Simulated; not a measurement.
# V2Cu6Fe, r2SCAN: a self-consistent calculation at fixed positions

Program: an electronic-structure code (development build), plane waves with its own PAW datasets. The cell is a known structure type with other elements put in, then strained and with its atoms displaced. It was generated, and needn't be a real material.

## Input

Lengths are in Å, energies in eV and positions fractional. Keys for the starting density, mixing and convergence are left out.

```yaml
crystal:
  lattice:
    - [6.573771, -0.04856, 0.015251]
    - [-3.32894, 5.783944, 0.002566]
    - [0.007427, 0.005731, 3.121656]
  atoms:
    - { symbol: V, position: [0.351634, 0.688474, 0.975338] }
    - { symbol: V, position: [0.661431, 0.318178, 0.91287] }
    - { symbol: Cu, position: [0.590132, 0.01968, 0.424515] }
    - { symbol: Cu, position: [0.404206, 0.389046, 0.462428] }
    - { symbol: Cu, position: [0.021151, 0.601879, 0.461836] }
    - { symbol: Fe, position: [0.015858, 0.996415, 0.463977] }
    - { symbol: Cu, position: [0.252592, 1.3e-05, 0.97405] }
    - { symbol: Cu, position: [0.75748, 0.757082, 0.973785] }
    - { symbol: Cu, position: [0.997484, 0.231132, 0.985623] }
kpoints:
  mp_grid: { grid: [3, 3, 6], shift: [0.0, 0.5, 0.0] }
magnetization:
  spin_polarized: false
scf:
  occupations: { method: fermi_dirac, width: 0.0117 }
  lower_state_search: "off"
hamiltonian:
  pseudopotentials: { kind: paw }
  xc: r2scan
basis:
  ecutwfc: 500
```

## Result

- Free energy: -50099.4761 eV per cell, -5566.6085 eV per atom (its zero depends on the PAW datasets)
- Energy extrapolated to zero smearing: -50099.4716 eV per cell
- Valence electrons: 156
- k-points at the start of the run: 28
- Spin: not polarised

Electrons near each atom are the smooth valence density's integral over a sphere (radii in Å: V 1.40, Cu 1.40, Fe 1.40). The spheres may overlap, only waves up to 11 Å⁻¹ are summed, and the values aren't ionic charges.

| Atom | Electrons |
|---|---|
| V 1 | 12.17 |
| V 2 | 12.25 |
| Cu 3 | 18.82 |
| Cu 4 | 18.58 |
| Cu 5 | 18.56 |
| Fe 6 | 16.26 |
| Cu 7 | 19.04 |
| Cu 8 | 18.73 |
| Cu 9 | 18.75 |

Long-wave Fourier components of the smooth valence density, as its integral over the cell times exp(-iG·r), in electrons:

| h k l | d, Å | Re | Im |
|---|---|---|---|
| 0 1 0 | 5.759 | 15.8 | -2.33 |
| 1 -1 0 | 5.745 | 7.57 | -4.33 |
| 1 0 0 | 5.673 | 7.89 | -3.49 |
| 1 -2 0 | 3.337 | -3.70 | 0.67 |
| 1 1 0 | 3.294 | -2.37 | 4.05 |
| 2 -1 0 | 3.287 | -2.92 | 1.31 |
| 0 0 1 | 3.122 | 6.16 | -4.52 |
| 0 2 0 | 2.880 | 6.76 | -4.27 |
| 2 -2 0 | 2.873 | 20.8 | -0.77 |
| 2 0 0 | 2.837 | 15.8 | -2.86 |
| 0 1 1 | 2.749 | 9.50 | -0.28 |
| 1 -1 1 | 2.746 | 10.3 | 7.45 |
| 1 0 1 | 2.742 | 2.41 | 4.42 |
| 1 -1 -1 | 2.740 | 2.60 | 2.34 |

This state isn't known to be the ground state.
